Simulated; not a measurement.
# CdO, PBE: a self-consistent calculation at fixed positions

Program: an electronic-structure code (development build), plane waves with its own PAW datasets. The cell is a known structure type with other elements put in, then strained and with its atoms displaced. It was generated, and needn't be a real material.

## Input

Lengths are in Å, energies in eV and positions fractional. Keys for the starting density, mixing and convergence are left out.

```yaml
crystal:
  lattice:
    - [0.022398, 2.319398, 2.389025]
    - [2.38106, 0.042353, 2.36907]
    - [2.305194, 2.223578, 0.118218]
  atoms:
    - { symbol: Cd, position: [0.008991, 0.009854, 0.987207] }
    - { symbol: O, position: [0.480347, 0.512986, 0.483203] }
kpoints:
  mp_grid: { grid: [7, 7, 7], shift: [0.0, 0.0, 0.0] }
magnetization:
  spin_polarized: false
scf:
  occupations: { method: fermi_dirac }
  lower_state_search: "off"
hamiltonian:
  pseudopotentials: { kind: paw }
  xc: pbe
basis:
  ecutwfc: 420
```

## Result

- Free energy: -8821.2444 eV per cell, -4410.6222 eV per atom (its zero depends on the PAW datasets)
- Energy extrapolated to zero smearing: -8821.2429 eV per cell
- Valence electrons: 26
- k-points at the start of the run: 172
- Spin: not polarised

Electrons near each atom are the smooth valence density's integral over a sphere (radii in Å: Cd 1.40, O 0.95). The spheres may overlap, only waves up to 11 Å⁻¹ are summed, and the values aren't ionic charges.

| Atom | Electrons |
|---|---|
| Cd 1 | 18.85 |
| O 2 | 5.64 |

Long-wave Fourier components of the smooth valence density, as its integral over the cell times exp(-iG·r), in electrons:

| h k l | d, Å | Re | Im |
|---|---|---|---|
| 1 1 1 | 2.724 | 8.41 | -1.09 |
| 1 0 0 | 2.692 | 8.32 | -1.21 |
| 0 1 0 | 2.657 | 8.22 | -0.43 |
| 0 0 1 | 2.544 | 7.95 | 0.54 |
| 0 1 1 | 2.330 | 14.6 | 0.29 |
| 1 1 0 | 2.315 | 14.5 | -1.14 |
| 1 0 1 | 2.247 | 14.0 | 1.05 |
| 1 2 1 | 1.679 | 9.45 | -0.58 |
| 2 1 1 | 1.664 | 9.25 | -0.08 |
| 1 -1 0 | 1.638 | 9.05 | 0.47 |
| 1 0 -1 | 1.608 | 8.71 | -0.88 |
| 1 1 2 | 1.597 | 8.61 | 0.79 |
| 0 1 -1 | 1.565 | 8.24 | -1.27 |
| 2 2 1 | 1.431 | 3.75 | -1.13 |

This state isn't known to be the ground state.
